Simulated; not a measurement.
# As4Eu2Mn4, r2SCAN: a self-consistent calculation at fixed positions

Program: an electronic-structure code (development build), plane waves with its own PAW datasets. The cell is strained, with displaced atoms. It was generated, and needn't be a real material.

## Input

Lengths are in Å, energies in eV and positions fractional. Keys for the starting density, mixing and convergence are left out.

```yaml
crystal:
  lattice:
    - [6.453375, 3.70938, -0.002053]
    - [-2.14865, 3.705093, 0.016343]
    - [-0.015502, 0.022855, 7.208611]
  atoms:
    - { symbol: As, position: [0.154398, 0.471146, 0.259314] }
    - { symbol: As, position: [0.68855, 0.997506, 0.258604] }
    - { symbol: As, position: [0.326394, 0.993454, 0.75856] }
    - { symbol: As, position: [0.89513, 0.481444, 0.696736] }
    - { symbol: Eu, position: [0.996083, 0.969443, 0.989952] }
    - { symbol: Eu, position: [0.483061, 0.486654, 0.968766] }
    - { symbol: Mn, position: [0.211302, 0.531044, 0.641673] }
    - { symbol: Mn, position: [0.716542, 0.008877, 0.645553] }
    - { symbol: Mn, position: [0.349513, 0.006411, 0.428342] }
    - { symbol: Mn, position: [0.82775, 0.560023, 0.38626] }
kpoints:
  mp_grid: { grid: [3, 4, 3], shift: [0.0, 0.0, 0.5] }
magnetization:
  spin_polarized: false
scf:
  occupations: { method: fermi_dirac, width: 0.0116 }
  lower_state_search: standard
hamiltonian:
  pseudopotentials: { kind: paw }
  xc: r2scan
basis:
  ecutwfc: 500
```

## Result

- Free energy: -52617.1930 eV per cell, -5261.7193 eV per atom (its zero depends on the PAW datasets)
- Energy extrapolated to zero smearing: -52617.1883 eV per cell
- Valence electrons: 154
- k-points at the start of the run: 19
- Spin: not polarised

Electrons near each atom are the smooth valence density's integral over a sphere (radii in Å: As 1.40, Eu 1.40, Mn 1.40). The spheres may overlap, only waves up to 11 Å⁻¹ are summed, and the values aren't ionic charges.

| Atom | Electrons |
|---|---|
| As 1 | 14.00 |
| As 2 | 14.11 |
| As 3 | 14.39 |
| As 4 | 14.34 |
| Eu 5 | 14.66 |
| Eu 6 | 14.66 |
| Mn 7 | 14.48 |
| Mn 8 | 14.15 |
| Mn 9 | 14.11 |
| Mn 10 | 14.42 |

Long-wave Fourier components of the smooth valence density, as its integral over the cell times exp(-iG·r), in electrons:

| h k l | d, Å | Re | Im |
|---|---|---|---|
| 1 0 0 | 7.443 | 6.15 | -2.55 |
| 0 0 1 | 7.208 | -16.1 | 9.82 |
| 1 0 -1 | 5.180 | -9.89 | -2.39 |
| 1 0 1 | 5.177 | 6.63 | -4.25 |
| 0 1 0 | 4.283 | 1.19 | 4.20 |
| 2 0 0 | 3.722 | -24.8 | 15.3 |
| 1 -1 0 | 3.718 | -17.4 | 4.21 |
| 1 1 0 | 3.706 | -21.7 | 11.4 |
| 0 1 1 | 3.694 | 2.58 | -0.72 |
| 0 1 -1 | 3.670 | 1.92 | -3.43 |
| 0 0 2 | 3.604 | -17.8 | 0.52 |
| 1 -1 -1 | 3.314 | 27.6 | 8.15 |
| 2 0 -1 | 3.308 | 58.1 | -10.1 |
| 2 0 1 | 3.306 | 21.1 | -9.07 |

This state isn't known to be the ground state.
